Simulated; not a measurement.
# Cu2Sb2Mg2, a composed functional: a self-consistent calculation at fixed positions

Program: an electronic-structure code (development build), plane waves with its own PAW datasets. The cell is a slab in vacuum. It was generated, and needn't be a real material.

## Input

Lengths are in Å, energies in eV and positions fractional. Keys for the starting density, mixing and convergence are left out.

```yaml
crystal:
  lattice:
    - [4.285848, 0.0, 0.0]
    - [0.064219, -6.725607, 0.0]
    - [0.0, 0.0, 11.562313]
  atoms:
    - { symbol: Cu, position: [0.97747, 0.999867, 0.11014] }
    - { symbol: Cu, position: [0.498585, 0.981952, 0.292964] }
    - { symbol: Sb, position: [0.467912, 0.657051, 0.083383] }
    - { symbol: Sb, position: [0.002694, 0.293373, 0.283436] }
    - { symbol: Mg, position: [0.54836, 0.266174, 0.115152] }
    - { symbol: Mg, position: [0.02216, 0.815234, 0.25101] }
kpoints:
  mp_grid: { grid: [4, 3, 1], shift: [0.0, 0.5, 0.0] }
magnetization:
  spin_polarized: false
scf:
  occupations: { method: fermi_dirac }
  lower_state_search: "off"
hamiltonian:
  pseudopotentials: { kind: paw }
  xc:
    exchange: { pbe: { weight: 1.0, kappa: 0.645, mu: 0.103 } }
    correlation: pbe
basis:
  ecutwfc: 420
```

## Result

- Free energy: -29711.6818 eV per cell, -4951.9470 eV per atom (its zero depends on the PAW datasets)
- Energy extrapolated to zero smearing: -29711.6278 eV per cell
- Valence electrons: 88
- k-points at the start of the run: 7
- Spin: not polarised

Electrons near each atom are the smooth valence density's integral over a sphere (radii in Å: Cu 1.40, Sb 1.40, Mg 1.40). The spheres may overlap, only waves up to 11 Å⁻¹ are summed, and the values aren't ionic charges.

| Atom | Electrons |
|---|---|
| Cu 1 | 18.43 |
| Cu 2 | 18.31 |
| Sb 3 | 13.01 |
| Sb 4 | 12.98 |
| Mg 5 | 8.99 |
| Mg 6 | 9.35 |

Long-wave Fourier components of the smooth valence density, as its integral over the cell times exp(-iG·r), in electrons:

| h k l | d, Å | Re | Im |
|---|---|---|---|
| 0 0 1 | 11.562 | 26.0 | -67.1 |
| 0 1 0 | 6.726 | 27.5 | -0.31 |
| 0 1 1 | 5.814 | 0.26 | -19.3 |
| 0 1 -1 | 5.814 | 5.31 | 28.8 |
| 0 0 2 | 5.781 | -24.9 | -22.8 |
| 0 1 2 | 4.384 | -11.2 | 1.99 |
| 0 1 -2 | 4.384 | -18.4 | 7.51 |
| 1 0 0 | 4.286 | 0.28 | 1.05 |
| 1 0 1 | 4.019 | 0.09 | -0.93 |
| 1 0 -1 | 4.019 | -0.97 | 4.41 |
| 0 0 3 | 3.854 | 5.45 | -3.49 |
| 1 1 0 | 3.630 | 11.3 | -3.25 |
| 1 -1 0 | 3.599 | 1.73 | 8.35 |
| 1 1 1 | 3.463 | 22.3 | 1.48 |

This state isn't known to be the ground state.
